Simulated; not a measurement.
# IrO6Ba2Sr, a composed functional: a self-consistent calculation at fixed positions

Program: an electronic-structure code (development build), plane waves with its own PAW datasets. The cell is strained, with displaced atoms. It was generated, and needn't be a real material.

## Input

Lengths are in Å, energies in eV and positions fractional. Keys for the starting density, mixing and convergence are left out.

```yaml
crystal:
  lattice:
    - [6.064141, -0.011589, -0.00739]
    - [2.977882, 5.257689, -0.01424]
    - [2.978567, 1.721655, 4.970616]
  atoms:
    - { symbol: Ir, position: [0.489191, 0.518455, 0.501935] }
    - { symbol: O, position: [0.715301, 0.712642, 0.294823] }
    - { symbol: O, position: [0.264141, 0.720553, 0.740177] }
    - { symbol: O, position: [0.715353, 0.284035, 0.72169] }
    - { symbol: O, position: [0.273235, 0.285402, 0.725745] }
    - { symbol: O, position: [0.273388, 0.72006, 0.277108] }
    - { symbol: O, position: [0.723401, 0.27083, 0.284249] }
    - { symbol: Ba, position: [0.25444, 0.251669, 0.243301] }
    - { symbol: Ba, position: [0.753473, 0.732616, 0.758998] }
    - { symbol: Sr, position: [0.987318, 0.012927, 0.004412] }
kpoints:
  mp_grid: { grid: [4, 4, 4], shift: [0.5, 0.5, 0.5] }
magnetization:
  spin_polarized: false
scf:
  occupations: { method: gaussian, width: 0.1717 }
  lower_state_search: "off"
hamiltonian:
  pseudopotentials: { kind: paw }
  xc: { exchange: { rpbe: 0.32, pbe: 0.68 }, correlation: vwn5 }
basis:
  ecutwfc: 420
```

## Result

- Free energy: -31116.0756 eV per cell, -3111.6076 eV per atom (its zero depends on the PAW datasets)
- Energy extrapolated to zero smearing: -31115.9982 eV per cell
- Valence electrons: 83
- k-points at the start of the run: 32
- Spin: not polarised

Electrons near each atom are the smooth valence density's integral over a sphere (radii in Å: Ir 1.40, O 0.95, Ba 1.40, Sr 1.40). The spheres may overlap, only waves up to 11 Å⁻¹ are summed, and the values aren't ionic charges.

| Atom | Electrons |
|---|---|
| Ir 1 | 17.11 |
| O 2 | 5.79 |
| O 3 | 5.74 |
| O 4 | 5.73 |
| O 5 | 5.72 |
| O 6 | 5.73 |
| O 7 | 5.70 |
| Ba 8 | 7.34 |
| Ba 9 | 7.34 |
| Sr 10 | 8.29 |

Long-wave Fourier components of the smooth valence density, as its integral over the cell times exp(-iG·r), in electrons:

| h k l | d, Å | Re | Im |
|---|---|---|---|
| 1 0 0 | 4.986 | -11.6 | -0.53 |
| 0 0 1 | 4.978 | -11.4 | 0.25 |
| 0 1 0 | 4.976 | -13.4 | 0.79 |
| 1 1 1 | 4.916 | -11.7 | 0.55 |
| 1 0 1 | 4.305 | 19.2 | 0.30 |
| 1 1 0 | 4.304 | 19.5 | -0.34 |
| 0 1 1 | 4.287 | 18.8 | -2.99 |
| 0 1 -1 | 3.056 | 13.9 | -0.36 |
| 1 0 -1 | 3.054 | 13.5 | -0.42 |
| 1 -1 0 | 3.053 | 13.2 | 1.80 |
| 2 1 1 | 3.032 | 13.5 | -0.12 |
| 1 1 2 | 3.022 | 13.1 | -1.19 |
| 1 2 1 | 3.021 | 13.3 | -1.64 |
| 1 1 -1 | 2.605 | -2.65 | 0.77 |

This state isn't known to be the ground state.
